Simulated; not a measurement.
# Fe2O4H2, r2SCAN +U: a self-consistent calculation at fixed positions

Program: an electronic-structure code (development build), plane waves with its own PAW datasets. The cell is a known structure type with other elements put in, at an estimated volume. It was generated, and needn't be a real material.

## Input

Lengths are in Å, energies in eV and positions fractional. Keys for the starting density, mixing and convergence are left out.

```yaml
crystal:
  lattice:
    - [2.83250179, 0.0, 0.0]
    - [1.41625089, -6.02743879, 0.0]
    - [0.0, 0.0, -3.65290336]
  atoms:
    - { symbol: Fe, position: [0.6834, 0.6332, 0.75] }
    - { symbol: Fe, position: [0.3166, 0.3668, 0.25] }
    - { symbol: O, position: [0.2901, 0.4198, 0.7687] }
    - { symbol: O, position: [0.7099, 0.5802, 0.2687] }
    - { symbol: O, position: [0.0818, 0.8364, 0.7656] }
    - { symbol: O, position: [0.9182, 0.1636, 0.2656] }
    - { symbol: H, position: [0.0202, 0.9596, 0.6196] }
    - { symbol: H, position: [0.9798, 0.0404, 0.1196] }
kpoints:
  mp_grid: { grid: [6, 3, 5], shift: [0.5, 0.5, 0.5] }
magnetization:
  spin_polarized: true
scf:
  occupations: { method: cold, width: 0.0777 }
hamiltonian:
  pseudopotentials: { kind: paw }
  xc: r2scan
  hubbard:
    projectors: all-electron-ortho-atomic
    sites: [{ species: Fe, l: d, u: 5.8, j: 0.9 }]
basis:
  ecutwfc: 500
```

## Result

- Free energy: -11273.0813 eV per cell, -1409.1352 eV per atom (its zero depends on the PAW datasets)
- Energy extrapolated to zero smearing: -11273.0813 eV per cell
- Valence electrons: 58
- k-points at the start of the run: 45 (the crystal's symmetry wasn't imposed)
- Spin: collinear
- Total spin moment of the cell: about 2.0 μB

Electrons near each atom are the smooth valence density's integral over a sphere (radii in Å: Fe 1.40, O 0.95, H 0.66). The spheres may overlap, only waves up to 11 Å⁻¹ are summed, and the values aren't ionic charges. The spin moments are the program's own, from other spheres that don't overlap.

| Atom | Electrons | Spin moment, μB |
|---|---|---|
| Fe 1 | 17.27 | 0.85 |
| Fe 2 | 17.27 | 0.85 |
| O 3 | 5.95 | 0.00 |
| O 4 | 5.95 | 0.00 |
| O 5 | 6.06 | 0.00 |
| O 6 | 6.06 | 0.00 |
| H 7 | 1.21 | 0.00 |
| H 8 | 1.21 | 0.00 |

Long-wave Fourier components of the smooth valence density, as the integral over the cell of the density times exp(-iG·r), in electrons:

| h k l | d, Å | Re | Im |
|---|---|---|---|
| 0 1 0 | 6.027 | -21.7 | 0.00 |
| 0 1 1 | 3.124 | -20.7 | 0.02 |
| 0 1 -1 | 3.124 | 20.7 | 0.02 |
| 0 2 0 | 3.014 | -0.85 | 0.00 |
| 1 0 0 | 2.757 | -2.37 | 0.00 |
| 1 1 0 | 2.757 | -2.37 | 0.00 |
| 0 2 1 | 2.325 | 5.97 | 1.13 |
| 0 2 -1 | 2.325 | -5.97 | 1.13 |
| 1 -1 0 | 2.315 | 24.0 | 0.00 |
| 1 2 0 | 2.315 | 24.0 | 0.00 |
| 1 0 1 | 2.201 | -6.51 | -1.04 |
| 1 0 -1 | 2.201 | 6.51 | -1.04 |
| 1 1 1 | 2.201 | 6.51 | 1.04 |
| 1 1 -1 | 2.201 | -6.51 | 1.04 |

This state isn't known to be the ground state.
